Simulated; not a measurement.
# Al4O8H4, a composed functional: a self-consistent calculation at fixed positions

Program: an electronic-structure code (development build), plane waves with its own PAW datasets. The cell is strained, with displaced atoms. It was generated, and needn't be a real material.

## Input

Lengths are in Å, energies in eV and positions fractional. Keys for the starting density, mixing and convergence are left out.

```yaml
crystal:
  lattice:
    - [4.316741, -0.119542, 0.132531]
    - [-0.256032, 9.16459, -0.048875]
    - [0.085686, -0.014754, 2.817305]
  atoms:
    - { symbol: Al, position: [0.046721, 0.854036, 0.734951] }
    - { symbol: Al, position: [0.952263, 0.141117, 0.244173] }
    - { symbol: Al, position: [0.552263, 0.644368, 0.247817] }
    - { symbol: Al, position: [0.458236, 0.355949, 0.748565] }
    - { symbol: O, position: [0.710286, 0.200897, 0.746892] }
    - { symbol: O, position: [0.285237, 0.801599, 0.238569] }
    - { symbol: O, position: [0.213253, 0.297571, 0.248372] }
    - { symbol: O, position: [0.78445, 0.699014, 0.770637] }
    - { symbol: O, position: [0.195455, 0.052722, 0.753519] }
    - { symbol: O, position: [0.799067, 0.943471, 0.256403] }
    - { symbol: O, position: [0.695642, 0.444353, 0.250302] }
    - { symbol: O, position: [0.304993, 0.554516, 0.753876] }
    - { symbol: H, position: [0.416402, 0.087922, 0.754491] }
    - { symbol: H, position: [0.595559, 0.911954, 0.254514] }
    - { symbol: H, position: [0.914168, 0.40962, 0.247923] }
    - { symbol: H, position: [0.08861, 0.587938, 0.743193] }
kpoints:
  mp_grid: { grid: [4, 2, 6], shift: [0.5, 0.5, 0.5] }
magnetization:
  spin_polarized: false
scf:
  occupations: { method: fermi_dirac }
  lower_state_search: "off"
hamiltonian:
  pseudopotentials: { kind: paw }
  xc: { exchange: { slater: 0.46, rpbe: 0.54 }, correlation: vwn5 }
basis:
  ecutwfc: 420
```

## Result

- Free energy: -6756.8510 eV per cell, -422.3032 eV per atom (its zero depends on the PAW datasets)
- Energy extrapolated to zero smearing: -6756.8510 eV per cell
- Valence electrons: 64
- k-points at the start of the run: 24
- Spin: not polarised

Electrons near each atom are the smooth valence density's integral over a sphere (radii in Å: Al 1.40, O 0.95, H 0.66). The spheres may overlap, only waves up to 11 Å⁻¹ are summed, and the values aren't ionic charges.

| Atom | Electrons |
|---|---|
| Al 1 | 4.40 |
| Al 2 | 4.30 |
| Al 3 | 4.37 |
| Al 4 | 4.33 |
| O 5 | 5.94 |
| O 6 | 5.94 |
| O 7 | 5.97 |
| O 8 | 6.01 |
| O 9 | 6.05 |
| O 10 | 6.11 |
| O 11 | 6.04 |
| O 12 | 6.03 |
| H 13 | 1.03 |
| H 14 | 1.25 |
| H 15 | 0.96 |
| H 16 | 0.98 |

Long-wave Fourier components of the smooth valence density, as its integral over the cell times exp(-iG·r), in electrons:

| h k l | d, Å | Re | Im |
|---|---|---|---|
| 0 1 0 | 9.154 | 0.13 | 0.06 |
| 0 2 0 | 4.577 | -1.12 | 0.21 |
| 1 0 0 | 4.306 | -0.28 | 0.13 |
| 1 -1 0 | 3.982 | 5.61 | -0.25 |
| 1 1 0 | 3.816 | 5.31 | -0.08 |
| 1 -2 0 | 3.226 | 0.74 | -0.09 |
| 1 2 0 | 3.053 | -0.89 | -0.06 |
| 0 3 0 | 3.051 | 0.01 | 0.51 |
| 0 0 1 | 2.813 | 0.84 | -0.04 |
| 0 1 -1 | 2.695 | -0.23 | 0.90 |
| 0 1 1 | 2.683 | -0.31 | 0.62 |
| 1 -3 0 | 2.557 | 5.02 | 0.28 |
| 1 3 0 | 2.427 | 5.19 | 0.08 |
| 1 0 1 | 2.423 | 0.48 | -0.28 |

This state isn't known to be the ground state.
